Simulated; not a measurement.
# F6K2Mn2, PBEsol: a self-consistent calculation at fixed positions

Program: an electronic-structure code (development build), plane waves with its own PAW datasets. The cell matches entry 4030699 of the Crystallography Open Database, at 1.011 times its volume per atom.

## Input

Lengths are in Å, energies in eV and positions fractional. Keys for the starting density, mixing and convergence are left out.

```yaml
crystal:
  lattice:
    - [4.198856, 0.0, 0.0]
    - [0.0, 8.397712, 0.0]
    - [0.0, 0.0, 4.198856]
  atoms:
    - { symbol: F, position: [0.5, 0.0, 0.0] }
    - { symbol: F, position: [0.5, 0.5, 0.0] }
    - { symbol: F, position: [0.0, 0.25, 0.0] }
    - { symbol: F, position: [0.0, 0.75, 0.0] }
    - { symbol: F, position: [0.0, 0.0, 0.5] }
    - { symbol: F, position: [0.0, 0.5, 0.5] }
    - { symbol: K, position: [0.5, 0.25, 0.5] }
    - { symbol: K, position: [0.5, 0.75, 0.5] }
    - { symbol: Mn, position: [0.0, 0.0, 0.0] }
    - { symbol: Mn, position: [0.0, 0.5, 0.0] }
kpoints:
  mp_grid: { grid: [4, 2, 4], shift: [0.0, 0.5, 0.0] }
magnetization:
  spin_polarized: true
  magnetic_field: -179.77
scf:
  occupations: { method: fermi_dirac }
hamiltonian:
  pseudopotentials: { kind: paw }
  xc: pbesol
total_charge: -2
basis:
  ecutwfc: 420
```

## Result

- Free energy: -15561.4241 eV per cell, -1556.1424 eV per atom (its zero depends on the PAW datasets)
- Energy extrapolated to zero smearing: -15561.3270 eV per cell
- Valence electrons: 92
- k-points at the start of the run: 6
- Spin: collinear
- Total spin moment of the cell: about -9.1 μB

Electrons near each atom are the smooth valence density's integral over a sphere (radii in Å: F 0.96, K 1.40, Mn 1.40). The spheres may overlap, only waves up to 11 Å⁻¹ are summed, and the values aren't ionic charges. The spin moments are the program's own, from other spheres that don't overlap.

| Atom | Electrons | Spin moment, μB |
|---|---|---|
| F 1 | 6.73 | -0.08 |
| F 2 | 6.73 | -0.08 |
| F 3 | 6.73 | -0.07 |
| F 4 | 6.73 | -0.07 |
| F 5 | 6.73 | -0.08 |
| F 6 | 6.73 | -0.08 |
| K 7 | 7.88 | -0.01 |
| K 8 | 7.88 | -0.01 |
| Mn 9 | 14.61 | -3.68 |
| Mn 10 | 14.61 | -3.68 |

Long-wave Fourier components of the smooth valence density, as its integral over the cell times exp(-iG·r), in electrons:

| h k l | d, Å | Re | Im |
|---|---|---|---|
| 0 0 1 | 4.199 | 24.2 | 0.00 |
| 0 2 0 | 4.199 | 24.2 | 0.00 |
| 1 0 0 | 4.199 | 24.2 | 0.00 |
| 0 2 1 | 2.969 | 19.8 | 0.00 |
| 0 2 -1 | 2.969 | 19.8 | 0.00 |
| 1 0 1 | 2.969 | 19.8 | 0.00 |
| 1 0 -1 | 2.969 | 19.8 | 0.00 |
| 1 2 0 | 2.969 | 19.8 | 0.00 |
| 1 -2 0 | 2.969 | 19.8 | 0.00 |
| 1 2 1 | 2.424 | -18.4 | 0.00 |
| 1 2 -1 | 2.424 | -18.4 | 0.00 |
| 1 -2 1 | 2.424 | -18.4 | 0.00 |
| 1 -2 -1 | 2.424 | -18.4 | 0.00 |
| 0 0 2 | 2.099 | 47.6 | 0.00 |

This state isn't known to be the ground state.
